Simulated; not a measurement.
# SrO6CoTe, r2SCAN: a self-consistent calculation at fixed positions

Program: an electronic-structure code (development build), plane waves with its own PAW datasets. The cell is a known structure type with other elements put in, at an estimated volume. It was generated, and needn't be a real material.

## Input

Lengths are in Å, energies in eV and positions fractional. Keys for the starting density, mixing and convergence are left out.

```yaml
crystal:
  lattice:
    - [2.466535, 4.272164, 0.0]
    - [-2.466535, 4.272164, 0.0]
    - [0.0, 0.0, 5.262497]
  atoms:
    - { symbol: Sr, position: [0.0, 0.0, 0.0] }
    - { symbol: O, position: [0.38, 0.625, 0.3111] }
    - { symbol: O, position: [0.995, 0.38, 0.3111] }
    - { symbol: O, position: [0.625, 0.995, 0.3111] }
    - { symbol: O, position: [0.995, 0.625, 0.6889] }
    - { symbol: O, position: [0.625, 0.38, 0.6889] }
    - { symbol: O, position: [0.38, 0.995, 0.6889] }
    - { symbol: Co, position: [0.6667, 0.6666, 0.5] }
    - { symbol: Te, position: [0.3333, 0.3334, 0.5] }
kpoints:
  mp_grid: { grid: [4, 4, 4], shift: [0.0, 0.0, 0.0] }
magnetization:
  spin_polarized: false
scf:
  occupations: { method: fermi_dirac }
  lower_state_search: "off"
hamiltonian:
  pseudopotentials: { kind: paw }
  xc: r2scan
basis:
  ecutwfc: 500
```

## Result

- Free energy: -19091.8174 eV per cell, -2121.3130 eV per atom (its zero depends on the PAW datasets)
- Energy extrapolated to zero smearing: -19091.7173 eV per cell
- Valence electrons: 79
- k-points at the start of the run: 24
- Spin: not polarised

Electrons near each atom are the smooth valence density's integral over a sphere (radii in Å: Sr 1.40, O 0.95, Co 1.39, Te 1.40). The spheres may overlap, only waves up to 11 Å⁻¹ are summed, and the values aren't ionic charges.

| Atom | Electrons |
|---|---|
| Sr 1 | 8.06 |
| O 2 | 5.86 |
| O 3 | 5.86 |
| O 4 | 5.86 |
| O 5 | 5.86 |
| O 6 | 5.86 |
| O 7 | 5.86 |
| Co 8 | 18.89 |
| Te 9 | 16.13 |

Long-wave Fourier components of the smooth valence density, as its integral over the cell times exp(-iG·r), in electrons:

| h k l | d, Å | Re | Im |
|---|---|---|---|
| 0 0 1 | 5.263 | -32.8 | 0.00 |
| 1 0 0 | 4.272 | -10.9 | 2.89 |
| 1 1 0 | 4.272 | -10.9 | -2.89 |
| 0 1 0 | 4.272 | -11.0 | 2.89 |
| 1 0 1 | 3.317 | 18.1 | -2.84 |
| 1 0 -1 | 3.317 | 18.1 | -2.84 |
| 1 1 1 | 3.317 | 18.1 | 2.84 |
| 1 1 -1 | 3.317 | 18.1 | 2.84 |
| 0 1 1 | 3.317 | 18.1 | -2.84 |
| 0 1 -1 | 3.317 | 18.1 | -2.84 |
| 0 0 2 | 2.631 | 5.90 | 0.00 |
| 2 1 0 | 2.466 | 11.4 | 0.00 |
| 1 -1 0 | 2.466 | 11.4 | 0.00 |
| 1 2 0 | 2.466 | 11.4 | 0.00 |

This state isn't known to be the ground state.
